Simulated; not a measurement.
# Br4Ti2Re, r2SCAN: a self-consistent calculation at fixed positions

Program: an electronic-structure code (development build), plane waves with its own PAW datasets. The cell is a crystal's, with a point defect. It was generated, and needn't be a real material.

## Input

Lengths are in Å, energies in eV and positions fractional. Keys for the starting density, mixing and convergence are left out.

```yaml
crystal:
  lattice:
    - [5.820632, 3.191937, 0.046746]
    - [-2.025246, 3.339222, -0.074276]
    - [0.10825, -0.090932, 6.545462]
  atoms:
    - { symbol: Br, position: [0.180663, 0.515495, 0.221455] }
    - { symbol: Br, position: [0.667558, 0.088596, 0.225359] }
    - { symbol: Br, position: [0.340479, 0.105914, 0.752411] }
    - { symbol: Br, position: [0.891538, 0.573948, 0.701103] }
    - { symbol: Ti, position: [0.009499, 0.033044, 0.014626] }
    - { symbol: Ti, position: [0.512499, 0.484484, 0.023867] }
    - { symbol: Re, position: [0.985758, 0.976974, 0.415117] }
kpoints:
  mp_grid: { grid: [3, 5, 3], shift: [0.5, 0.0, 0.5] }
magnetization:
  spin_polarized: false
scf:
  occupations: { method: fermi_dirac }
  lower_state_search: "off"
hamiltonian:
  pseudopotentials: { kind: paw }
  xc: r2scan
basis:
  ecutwfc: 500
```

## Result

- Free energy: -27059.9021 eV per cell, -3865.7003 eV per atom (its zero depends on the PAW datasets)
- Energy extrapolated to zero smearing: -27059.7732 eV per cell
- Valence electrons: 67
- k-points at the start of the run: 23
- Spin: not polarised

Electrons near each atom are the smooth valence density's integral over a sphere (radii in Å: Br 1.40, Ti 1.40, Re 1.40). The spheres may overlap, only waves up to 11 Å⁻¹ are summed, and the values aren't ionic charges.

| Atom | Electrons |
|---|---|
| Br 1 | 6.34 |
| Br 2 | 6.35 |
| Br 3 | 6.15 |
| Br 4 | 6.18 |
| Ti 5 | 10.83 |
| Ti 6 | 10.85 |
| Re 7 | 13.60 |

Long-wave Fourier components of the smooth valence density, as its integral over the cell times exp(-iG·r), in electrons:

| h k l | d, Å | Re | Im |
|---|---|---|---|
| 1 0 0 | 6.632 | 14.0 | -0.11 |
| 0 0 1 | 6.541 | 9.83 | -9.33 |
| 1 0 1 | 4.688 | -9.28 | -5.94 |
| 1 0 -1 | 4.627 | -12.5 | 2.24 |
| 0 1 0 | 3.899 | 9.16 | -3.62 |
| 1 -1 0 | 3.427 | 19.4 | -2.94 |
| 0 1 -1 | 3.408 | -6.77 | -0.29 |
| 2 0 0 | 3.316 | 19.9 | 0.46 |
| 1 1 0 | 3.300 | 16.6 | 4.88 |
| 0 1 1 | 3.294 | -7.33 | -8.23 |
| 0 0 2 | 3.271 | 7.12 | 0.07 |
| 1 -1 1 | 3.088 | 16.0 | -1.55 |
| 1 -1 -1 | 2.986 | -1.70 | 4.58 |
| 1 1 -1 | 2.978 | 0.32 | 8.14 |

This state isn't known to be the ground state.
